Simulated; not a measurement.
# Pb2Pd4Pr4, r2SCAN: a self-consistent calculation at fixed positions

Program: an electronic-structure code (development build), plane waves with its own PAW datasets. The cell is disordered. It was generated, and needn't be a real material.

## Input

Lengths are in Å, energies in eV and positions fractional. Keys for the starting density, mixing and convergence are left out.

```yaml
crystal:
  lattice:
    - [6.420803, -0.807305, 1.362556]
    - [-1.186755, 5.867496, -0.370178]
    - [-0.708961, -0.611334, 7.175832]
  atoms:
    - { symbol: Pb, position: [0.02146, 0.368158, 0.888755] }
    - { symbol: Pb, position: [0.687973, 0.049069, 0.195345] }
    - { symbol: Pd, position: [0.573934, 0.31998, 0.978553] }
    - { symbol: Pd, position: [0.755081, 0.640721, 0.251388] }
    - { symbol: Pd, position: [0.07264, 0.942993, 0.055473] }
    - { symbol: Pd, position: [0.274544, 0.673481, 0.646843] }
    - { symbol: Pr, position: [0.745914, 0.345169, 0.56779] }
    - { symbol: Pr, position: [0.280431, 0.615756, 0.223024] }
    - { symbol: Pr, position: [0.200892, 0.113814, 0.534003] }
    - { symbol: Pr, position: [0.721054, 0.865805, 0.785613] }
kpoints:
  mp_grid: { grid: [3, 3, 3], shift: [0.5, 0.0, 0.0] }
magnetization:
  spin_polarized: false
scf:
  occupations: { method: fermi_dirac, width: 0.0147 }
  lower_state_search: standard
hamiltonian:
  pseudopotentials: { kind: paw }
  xc: r2scan
basis:
  ecutwfc: 500
```

## Result

- Free energy: -79574.7373 eV per cell, -7957.4737 eV per atom (its zero depends on the PAW datasets)
- Energy extrapolated to zero smearing: -79574.7183 eV per cell
- Valence electrons: 152
- k-points at the start of the run: 14
- Spin: not polarised

Electrons near each atom are the smooth valence density's integral over a sphere (radii in Å: Pb 1.40, Pd 1.40, Pr 1.40). The spheres may overlap, only waves up to 11 Å⁻¹ are summed, and the values aren't ionic charges.

| Atom | Electrons |
|---|---|
| Pb 1 | 12.26 |
| Pb 2 | 12.27 |
| Pd 3 | 17.24 |
| Pd 4 | 17.25 |
| Pd 5 | 17.16 |
| Pd 6 | 17.23 |
| Pr 7 | 10.49 |
| Pr 8 | 10.38 |
| Pr 9 | 10.39 |
| Pr 10 | 10.46 |

Long-wave Fourier components of the smooth valence density, as its integral over the cell times exp(-iG·r), in electrons:

| h k l | d, Å | Re | Im |
|---|---|---|---|
| 0 0 1 | 7.155 | 19.2 | -3.74 |
| 1 0 0 | 6.234 | 4.38 | 10.3 |
| 0 1 0 | 5.650 | -4.98 | 4.87 |
| 1 -1 0 | 5.049 | -2.69 | -5.02 |
| 1 0 1 | 4.910 | 19.5 | 14.8 |
| 0 1 -1 | 4.645 | -2.98 | -4.83 |
| 1 0 -1 | 4.515 | -10.7 | 9.49 |
| 1 -1 1 | 4.452 | -3.59 | -22.8 |
| 0 1 1 | 4.250 | 16.9 | -13.3 |
| 1 -1 -1 | 3.862 | 20.9 | 3.63 |
| 1 1 0 | 3.654 | 21.0 | 4.00 |
| 0 0 2 | 3.577 | -0.99 | -21.7 |
| 1 1 -1 | 3.267 | 4.44 | 8.31 |
| 1 1 1 | 3.242 | 8.41 | 17.4 |

This state isn't known to be the ground state.
